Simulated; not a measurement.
# OsH4, PBE +U: a self-consistent calculation at fixed positions

Program: an electronic-structure code (development build), plane waves with its own PAW datasets. The cell is a crystal's, with a point defect. It was generated, and needn't be a real material.

## Input

Lengths are in Å, energies in eV and positions fractional. Keys for the starting density, mixing and convergence are left out.

```yaml
crystal:
  lattice:
    - [3.881982, 0.057467, -0.144655]
    - [0.069993, 4.661928, -0.042699]
    - [-0.107767, -0.026118, 2.877825]
  atoms:
    - { symbol: Os, position: [0.505141, 0.512113, 0.492607] }
    - { symbol: H, position: [0.180623, 0.37339, 0.037777] }
    - { symbol: H, position: [0.798339, 0.612848, 0.990173] }
    - { symbol: H, position: [0.702517, 0.127277, 0.446497] }
    - { symbol: H, position: [0.313106, 0.861667, 0.531668] }
kpoints:
  mp_grid: { grid: [5, 4, 6], shift: [0.5, 0.5, 0.5] }
magnetization:
  spin_polarized: false
scf:
  occupations: { method: fermi_dirac, width: 0.0463 }
  lower_state_search: "off"
hamiltonian:
  pseudopotentials: { kind: paw }
  xc: pbe
  hubbard:
    projectors: all-electron-ortho-atomic
    sites: [{ species: Os, l: d, u_eff: 3.46 }]
basis:
  ecutwfc: 420
```

## Result

- Free energy: -11439.9586 eV per cell, -2287.9917 eV per atom (its zero depends on the PAW datasets)
- Energy extrapolated to zero smearing: -11439.9499 eV per cell
- Valence electrons: 20
- k-points at the start of the run: 60
- Spin: not polarised

Electrons near each atom are the smooth valence density's integral over a sphere (radii in Å: Os 1.40, H 0.66). The spheres may overlap, only waves up to 11 Å⁻¹ are summed, and the values aren't ionic charges.

| Atom | Electrons |
|---|---|
| Os 1 | 14.60 |
| H 2 | 0.58 |
| H 3 | 0.63 |
| H 4 | 0.51 |
| H 5 | 0.57 |

Eigenvalues of the Hubbard occupation matrices (for one spin):

- Os 1 5d: 0.48 0.53 0.62 0.84 0.95

Long-wave Fourier components of the smooth valence density, as its integral over the cell times exp(-iG·r), in electrons:

| h k l | d, Å | Re | Im |
|---|---|---|---|
| 0 1 0 | 4.660 | -12.4 | 0.95 |
| 1 0 0 | 3.873 | -11.1 | 0.40 |
| 1 1 0 | 3.022 | 8.37 | -1.11 |
| 1 -1 0 | 2.937 | 8.08 | 0.48 |
| 0 0 1 | 2.872 | -8.55 | -0.60 |
| 0 1 -1 | 2.463 | 6.12 | -0.99 |
| 0 1 1 | 2.427 | 5.33 | -0.24 |
| 1 0 -1 | 2.393 | 7.46 | -0.45 |
| 0 2 0 | 2.330 | 6.36 | -0.99 |
| 1 0 1 | 2.229 | 6.72 | 0.14 |
| 1 1 -1 | 2.157 | -7.20 | 0.80 |
| 1 -1 -1 | 2.102 | -4.72 | -0.06 |
| 1 2 0 | 2.022 | -3.58 | 1.10 |
| 1 1 1 | 2.014 | -5.80 | 0.33 |

This state isn't known to be the ground state.
